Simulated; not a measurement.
# PbGeS4Li2, HSE06: a self-consistent calculation at fixed positions

Program: an electronic-structure code (development build), plane waves with its own PAW datasets. The cell is strained, with displaced atoms. It was generated, and needn't be a real material.

## Input

Lengths are in Å, energies in eV and positions fractional. Keys for the starting density, mixing and convergence are left out.

```yaml
crystal:
  lattice:
    - [-3.267779, 3.295868, 3.933908]
    - [3.268263, -3.280066, 3.921035]
    - [3.240949, 3.253236, -3.920628]
  atoms:
    - { symbol: Pb, position: [0.995958, 0.988409, 0.999963] }
    - { symbol: Ge, position: [0.493835, 0.524588, 0.981624] }
    - { symbol: S, position: [0.408675, 0.40921, 0.545434] }
    - { symbol: S, position: [0.513988, 0.070125, 0.957122] }
    - { symbol: S, position: [0.843265, 0.849143, 0.38195] }
    - { symbol: S, position: [0.163288, 0.518932, 0.01369] }
    - { symbol: Li, position: [0.748646, 0.273112, 0.459794] }
    - { symbol: Li, position: [0.267078, 0.795775, 0.510432] }
kpoints:
  mp_grid: { grid: [2, 2, 2], shift: [0, 0, 0] }
magnetization:
  spin_polarized: false
scf:
  occupations: { method: fermi_dirac }
hamiltonian:
  pseudopotentials: { kind: paw }
  xc: hse06
basis:
  ecutwfc: 420
```

## Result

The hybrid ran on the mesh above. Its free energy and density were then corrected to a 4×4×4 mesh, by adding the change that a PBE run showed between the two meshes.

- Free energy: -20231.3174 eV per cell, -2528.9147 eV per atom (its zero depends on the PAW datasets)
- Valence electrons: 58
- k-points at the start of the run: 8
- Spin: not polarised

Electrons near each atom are the smooth valence density's integral over a sphere (radii in Å: Pb 1.40, Ge 1.40, S 1.32, Li 1.40). The spheres may overlap, only waves up to 11 Å⁻¹ are summed, and the values aren't ionic charges.

| Atom | Electrons |
|---|---|
| Pb 1 | 11.78 |
| Ge 2 | 13.34 |
| S 3 | 5.39 |
| S 4 | 5.33 |
| S 5 | 5.42 |
| S 6 | 5.47 |
| Li 7 | 2.72 |
| Li 8 | 3.10 |

Long-wave Fourier components of the smooth valence density, as its integral over the cell times exp(-iG·r), in electrons:

| h k l | d, Å | Re | Im |
|---|---|---|---|
| 1 0 0 | 5.040 | -4.97 | -2.37 |
| 0 1 -1 | 5.020 | -2.86 | 3.42 |
| 0 1 0 | 5.012 | -2.15 | 2.37 |
| 1 0 -1 | 5.011 | -4.62 | 1.54 |
| 1 -1 0 | 4.636 | 18.9 | 3.04 |
| 0 0 1 | 4.598 | 18.3 | 0.01 |
| 1 1 -1 | 3.927 | 9.37 | -1.24 |
| 1 -1 1 | 3.274 | 12.0 | 3.09 |
| 1 -1 -1 | 3.255 | 11.4 | 3.74 |
| 2 0 -1 | 3.001 | 20.7 | -9.42 |
| 0 2 -1 | 2.993 | 21.6 | -12.6 |
| 1 1 0 | 2.991 | 17.2 | 7.40 |
| 1 1 -2 | 2.982 | 18.9 | 4.20 |
| 2 -1 0 | 2.752 | 0.45 | 1.26 |

This state isn't known to be the ground state.
